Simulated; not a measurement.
# Nb4Se8Ga, r2SCAN: a self-consistent calculation at fixed positions

Program: an electronic-structure code (development build), plane waves with its own PAW datasets. The cell is a known structure type with other elements put in, at an estimated volume. It was generated, and needn't be a real material.

## Input

Lengths are in Å, energies in eV and positions fractional. Keys for the starting density, mixing and convergence are left out.

```yaml
crystal:
  lattice:
    - [0.0, 5.150738, 5.150738]
    - [5.150738, 0.0, 5.150738]
    - [5.150738, 5.150738, 0.0]
  atoms:
    - { symbol: Nb, position: [0.603, 0.603, 0.603] }
    - { symbol: Nb, position: [0.191, 0.603, 0.603] }
    - { symbol: Nb, position: [0.603, 0.603, 0.191] }
    - { symbol: Nb, position: [0.603, 0.191, 0.603] }
    - { symbol: Se, position: [0.8655, 0.8655, 0.8655] }
    - { symbol: Se, position: [0.4035, 0.8655, 0.8655] }
    - { symbol: Se, position: [0.8655, 0.8655, 0.4035] }
    - { symbol: Se, position: [0.8655, 0.4035, 0.8655] }
    - { symbol: Se, position: [0.3621, 0.3621, 0.3621] }
    - { symbol: Se, position: [0.9137, 0.3621, 0.3621] }
    - { symbol: Se, position: [0.3621, 0.3621, 0.9137] }
    - { symbol: Se, position: [0.3621, 0.9137, 0.3621] }
    - { symbol: Ga, position: [0.0, 0.0, 0.0] }
kpoints:
  mp_grid: { grid: [3, 3, 3], shift: [0.0, 0.0, 0.0] }
magnetization:
  spin_polarized: false
scf:
  occupations: { method: fermi_dirac }
  lower_state_search: "off"
hamiltonian:
  pseudopotentials: { kind: paw }
  xc: r2scan
basis:
  ecutwfc: 500
```

## Result

- Free energy: -65882.2302 eV per cell, -5067.8639 eV per atom (its zero depends on the PAW datasets)
- Energy extrapolated to zero smearing: -65882.1326 eV per cell
- Valence electrons: 193
- k-points at the start of the run: 4
- Spin: not polarised

Electrons near each atom are the smooth valence density's integral over a sphere (radii in Å: Nb 1.40, Se 1.40, Ga 1.40). The spheres may overlap, only waves up to 11 Å⁻¹ are summed, and the values aren't ionic charges.

| Atom | Electrons |
|---|---|
| Nb 1 | 11.41 |
| Nb 2 | 11.41 |
| Nb 3 | 11.41 |
| Nb 4 | 11.41 |
| Se 5 | 15.23 |
| Se 6 | 15.23 |
| Se 7 | 15.23 |
| Se 8 | 15.23 |
| Se 9 | 15.27 |
| Se 10 | 15.27 |
| Se 11 | 15.27 |
| Se 12 | 15.27 |
| Ga 13 | 12.22 |

Long-wave Fourier components of the smooth valence density, as its integral over the cell times exp(-iG·r), in electrons:

| h k l | d, Å | Re | Im |
|---|---|---|---|
| 0 0 1 | 5.948 | -9.14 | 7.98 |
| 0 1 0 | 5.948 | -9.14 | 7.98 |
| 1 0 0 | 5.948 | -9.14 | 7.98 |
| 1 1 1 | 5.948 | -9.14 | -7.98 |
| 0 1 1 | 5.151 | 6.83 | 0.00 |
| 1 0 1 | 5.151 | 6.83 | 0.00 |
| 1 1 0 | 5.151 | 6.83 | 0.00 |
| 0 1 -1 | 3.642 | 14.2 | 0.00 |
| 1 0 -1 | 3.642 | 14.2 | 0.00 |
| 1 1 2 | 3.642 | 14.2 | 0.00 |
| 1 2 1 | 3.642 | 14.2 | 0.00 |
| 1 -1 0 | 3.642 | 14.2 | 0.00 |
| 2 1 1 | 3.642 | 14.2 | 0.00 |
| 0 1 2 | 3.106 | 15.4 | 10.3 |

This state isn't known to be the ground state.
